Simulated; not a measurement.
# MoSe2, r2SCAN with spin-orbit coupling: a self-consistent calculation at fixed positions

Program: an electronic-structure code (development build), plane waves with its own PAW datasets. The cell is a known structure type with other elements put in, at an estimated volume. It was generated, and needn't be a real material.

## Input

Lengths are in Å, energies in eV and positions fractional. Keys for the starting density, mixing and convergence are left out.

```yaml
crystal:
  lattice:
    - [1.69385, 2.933833, 0.0]
    - [-1.69385, 2.933833, 0.0]
    - [-1.69385, 0.977941, 6.593149]
  atoms:
    - { symbol: Mo, position: [0.0, 0.0, 0.0] }
    - { symbol: Se, position: [0.25, 0.5, 0.75] }
    - { symbol: Se, position: [0.417, 0.166, 0.251] }
kpoints:
  mp_grid: { grid: [6, 6, 3], shift: [0.0, 0.5, 0.5] }
magnetization:
  noncollinear: true
  spin_orbit: true
scf:
  occupations: { method: gaussian, width: 0.1982 }
hamiltonian:
  pseudopotentials: { kind: paw_fr }
  xc: r2scan
basis:
  ecutwfc: 500
```

## Result

- Free energy: -15913.7540 eV per cell, -5304.5847 eV per atom (its zero depends on the PAW datasets)
- Energy extrapolated to zero smearing: -15913.7540 eV per cell
- Valence electrons: 46
- k-points at the start of the run: 33
- Spin: spinor wavefunctions, with every site's spin moment under 0.01 μB

Electrons near each atom are the smooth valence density's integral over a sphere (radii in Å: Mo 1.40, Se 1.40). The spheres may overlap, only waves up to 11 Å⁻¹ are summed, and the values aren't ionic charges.

| Atom | Electrons |
|---|---|
| Mo 1 | 12.70 |
| Se 2 | 15.12 |
| Se 3 | 15.11 |

Long-wave Fourier components of the smooth valence density, as its integral over the cell times exp(-iG·r), in electrons:

| h k l | d, Å | Re | Im |
|---|---|---|---|
| 0 0 1 | 6.593 | 12.0 | 0.00 |
| 0 0 2 | 3.297 | -14.6 | 0.14 |
| 0 1 1 | 2.902 | -1.82 | -16.0 |
| 1 0 0 | 2.902 | -1.82 | -16.0 |
| 1 1 0 | 2.902 | -1.82 | 16.0 |
| 1 0 -1 | 2.813 | 1.97 | -9.01 |
| 1 1 1 | 2.813 | 1.97 | 9.01 |
| 0 1 0 | 2.813 | 1.97 | -9.01 |
| 1 0 1 | 2.523 | 11.1 | 8.37 |
| 0 1 2 | 2.523 | 11.1 | 8.37 |
| 1 1 -1 | 2.523 | 11.1 | -8.37 |
| 1 0 -2 | 2.357 | 13.4 | 13.7 |
| 1 1 2 | 2.357 | 13.4 | -13.7 |
| 0 1 -1 | 2.357 | 13.4 | 13.7 |

This state isn't known to be the ground state.
